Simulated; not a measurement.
# W2Cd2O8, a composed functional: a self-consistent calculation at fixed positions

Program: an electronic-structure code (development build), plane waves with its own PAW datasets. The cell is strained, with displaced atoms. It was generated, and needn't be a real material.

## Input

Lengths are in Å, energies in eV and positions fractional. Keys for the starting density, mixing and convergence are left out.

```yaml
crystal:
  lattice:
    - [4.973919, -0.065211, 0.087483]
    - [-0.075982, 5.849824, 0.028838]
    - [-0.044777, 0.026694, 4.947661]
  atoms:
    - { symbol: W, position: [0.012674, 0.166757, 0.254126] }
    - { symbol: W, position: [0.020826, 0.819905, 0.753152] }
    - { symbol: Cd, position: [0.501105, 0.311393, 0.746316] }
    - { symbol: Cd, position: [0.508876, 0.703972, 0.237715] }
    - { symbol: O, position: [0.252774, 0.373458, 0.377328] }
    - { symbol: O, position: [0.75329, 0.386619, 0.116829] }
    - { symbol: O, position: [0.752215, 0.623139, 0.613128] }
    - { symbol: O, position: [0.243303, 0.62373, 0.871074] }
    - { symbol: O, position: [0.202103, 0.088795, 0.952923] }
    - { symbol: O, position: [0.782409, 0.110376, 0.546866] }
    - { symbol: O, position: [0.785737, 0.910647, 0.027661] }
    - { symbol: O, position: [0.210181, 0.901999, 0.438079] }
kpoints:
  mp_grid: { grid: [4, 3, 4], shift: [0.0, 0.0, 0.5] }
magnetization:
  spin_polarized: false
scf:
  occupations: { method: fermi_dirac }
  lower_state_search: "off"
hamiltonian:
  pseudopotentials: { kind: paw }
  xc: { exchange: { b88: 0.49, rpw86: 0.51 }, correlation: lda }
basis:
  ecutwfc: 420
```

## Result

- Free energy: -42369.5642 eV per cell, -3530.7970 eV per atom (its zero depends on the PAW datasets)
- Energy extrapolated to zero smearing: -42369.5642 eV per cell
- Valence electrons: 116
- k-points at the start of the run: 24
- Spin: not polarised

Electrons near each atom are the smooth valence density's integral over a sphere (radii in Å: W 1.40, Cd 1.40, O 0.95). The spheres may overlap, only waves up to 11 Å⁻¹ are summed, and the values aren't ionic charges.

| Atom | Electrons |
|---|---|
| W 1 | 13.54 |
| W 2 | 13.74 |
| Cd 3 | 18.81 |
| Cd 4 | 18.81 |
| O 5 | 5.80 |
| O 6 | 5.69 |
| O 7 | 5.74 |
| O 8 | 5.88 |
| O 9 | 5.92 |
| O 10 | 5.84 |
| O 11 | 5.88 |
| O 12 | 5.89 |

Long-wave Fourier components of the smooth valence density, as its integral over the cell times exp(-iG·r), in electrons:

| h k l | d, Å | Re | Im |
|---|---|---|---|
| 0 1 0 | 5.848 | 0.88 | 0.79 |
| 1 0 0 | 4.973 | -7.36 | -0.76 |
| 0 0 1 | 4.947 | 0.92 | 0.24 |
| 1 -1 0 | 3.838 | 21.8 | -1.46 |
| 0 1 1 | 3.797 | 7.29 | 0.29 |
| 0 1 -1 | 3.757 | -6.30 | 4.05 |
| 1 1 0 | 3.741 | 22.0 | -1.64 |
| 1 0 1 | 3.523 | 0.10 | 0.32 |
| 1 0 -1 | 3.492 | -0.58 | 0.01 |
| 1 -1 -1 | 3.033 | -35.6 | 2.87 |
| 1 -1 1 | 3.032 | 37.4 | -0.37 |
| 1 1 1 | 3.003 | -38.4 | 1.70 |
| 1 1 -1 | 2.965 | 37.8 | -3.96 |
| 0 2 0 | 2.924 | -21.6 | 1.15 |

This state isn't known to be the ground state.
